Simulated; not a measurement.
# Bi2LiLu, a composed functional: a self-consistent calculation at fixed positions

Program: an electronic-structure code (development build), plane waves with its own PAW datasets. The cell is a known structure type with other elements put in, then strained and with its atoms displaced. It was generated, and needn't be a real material.

## Input

Lengths are in Å, energies in eV and positions fractional. Keys for the starting density, mixing and convergence are left out.

```yaml
crystal:
  lattice:
    - [-0.049762, 3.4319, 3.659592]
    - [3.718, -0.033688, 3.643518]
    - [3.677796, 3.375623, 0.006516]
  atoms:
    - { symbol: Bi, position: [0.222989, 0.23869, 0.25876] }
    - { symbol: Bi, position: [0.741146, 0.815252, 0.664329] }
    - { symbol: Li, position: [0.025796, 0.98497, 0.973966] }
    - { symbol: Lu, position: [0.36698, 0.560343, 0.525108] }
kpoints:
  mp_grid: { grid: [4, 4, 5], shift: [0.0, 0.5, 0.0] }
magnetization:
  spin_polarized: false
scf:
  occupations: { method: fermi_dirac }
  lower_state_search: "off"
hamiltonian:
  pseudopotentials: { kind: paw }
  xc: { exchange: { rpbe: 0.31, rpw86: 0.69 }, correlation: pbe }
basis:
  ecutwfc: 420
```

## Result

- Free energy: -39911.2408 eV per cell, -9977.8102 eV per atom (its zero depends on the PAW datasets)
- Energy extrapolated to zero smearing: -39911.2083 eV per cell
- Valence electrons: 58
- k-points at the start of the run: 40
- Spin: not polarised

Electrons near each atom are the smooth valence density's integral over a sphere (radii in Å: Bi 1.40, Li 1.40, Lu 1.40). The spheres may overlap, only waves up to 11 Å⁻¹ are summed, and the values aren't ionic charges.

| Atom | Electrons |
|---|---|
| Bi 1 | 13.06 |
| Bi 2 | 13.10 |
| Li 3 | 2.69 |
| Lu 4 | 23.09 |

Long-wave Fourier components of the smooth valence density, as its integral over the cell times exp(-iG·r), in electrons:

| h k l | d, Å | Re | Im |
|---|---|---|---|
| 1 0 0 | 4.193 | -10.1 | -15.2 |
| 0 1 0 | 4.168 | -11.5 | 6.83 |
| 1 1 1 | 4.116 | -16.9 | -5.70 |
| 0 0 1 | 4.104 | -23.5 | 2.08 |
| 0 1 1 | 3.722 | -0.88 | -10.7 |
| 1 1 0 | 3.648 | 0.85 | 9.33 |
| 1 0 1 | 3.420 | -0.20 | 5.47 |
| 1 0 -1 | 2.609 | 22.6 | 11.1 |
| 1 2 1 | 2.602 | 30.1 | -0.75 |
| 1 -1 0 | 2.550 | 19.1 | 17.5 |
| 2 1 1 | 2.503 | 20.1 | 17.4 |
| 0 1 -1 | 2.487 | 26.2 | -7.74 |
| 1 1 2 | 2.487 | 27.5 | 7.49 |
| 1 -1 -1 | 2.241 | -2.50 | -14.3 |

This state isn't known to be the ground state.
